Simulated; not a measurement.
# SePd3B, PBE: a self-consistent calculation at fixed positions

Program: an electronic-structure code (development build), plane waves with its own PAW datasets. The cell is a known structure type with other elements put in, at an estimated volume. It was generated, and needn't be a real material.

## Input

Lengths are in Å, energies in eV and positions fractional. Keys for the starting density, mixing and convergence are left out.

```yaml
crystal:
  lattice:
    - [4.04651, 0.0, 0.0]
    - [0.0, 4.04651, 0.0]
    - [0.0, 0.0, 4.04651]
  atoms:
    - { symbol: Se, position: [0.0, 0.0, 0.0] }
    - { symbol: Pd, position: [0.0, 0.5, 0.5] }
    - { symbol: Pd, position: [0.5, 0.0, 0.5] }
    - { symbol: Pd, position: [0.5, 0.5, 0.0] }
    - { symbol: B, position: [0.5, 0.5, 0.5] }
kpoints:
  mp_grid: { grid: [5, 5, 5], shift: [0.0, 0.0, 0.0] }
magnetization:
  spin_polarized: false
scf:
  occupations: { method: fermi_dirac }
  lower_state_search: "off"
hamiltonian:
  pseudopotentials: { kind: paw }
  xc: pbe
basis:
  ecutwfc: 420
```

## Result

- Free energy: -26543.1828 eV per cell, -5308.6366 eV per atom (its zero depends on the PAW datasets)
- Energy extrapolated to zero smearing: -26543.1569 eV per cell
- Valence electrons: 73
- k-points at the start of the run: 10
- Spin: not polarised

Electrons near each atom are the smooth valence density's integral over a sphere (radii in Å: Se 1.40, Pd 1.40, B 1.15). The spheres may overlap, only waves up to 11 Å⁻¹ are summed, and the values aren't ionic charges.

| Atom | Electrons |
|---|---|
| Se 1 | 14.93 |
| Pd 2 | 17.64 |
| Pd 3 | 17.64 |
| Pd 4 | 17.64 |
| B 5 | 3.69 |

Long-wave Fourier components of the smooth valence density, as its integral over the cell times exp(-iG·r), in electrons:

| h k l | d, Å | Re | Im |
|---|---|---|---|
| 0 0 1 | 4.046 | -3.29 | 0.00 |
| 0 1 0 | 4.046 | -3.29 | 0.00 |
| 1 0 0 | 4.046 | -3.29 | 0.00 |
| 0 1 1 | 2.861 | 0.53 | 0.00 |
| 0 1 -1 | 2.861 | 0.53 | 0.00 |
| 1 0 1 | 2.861 | 0.53 | 0.00 |
| 1 0 -1 | 2.861 | 0.53 | 0.00 |
| 1 1 0 | 2.861 | 0.53 | 0.00 |
| 1 -1 0 | 2.861 | 0.53 | 0.00 |
| 1 1 1 | 2.336 | 35.5 | 0.00 |
| 1 1 -1 | 2.336 | 35.5 | 0.00 |
| 1 -1 1 | 2.336 | 35.5 | 0.00 |
| 1 -1 -1 | 2.336 | 35.5 | 0.00 |
| 0 0 2 | 2.023 | 31.0 | 0.00 |

This state isn't known to be the ground state.
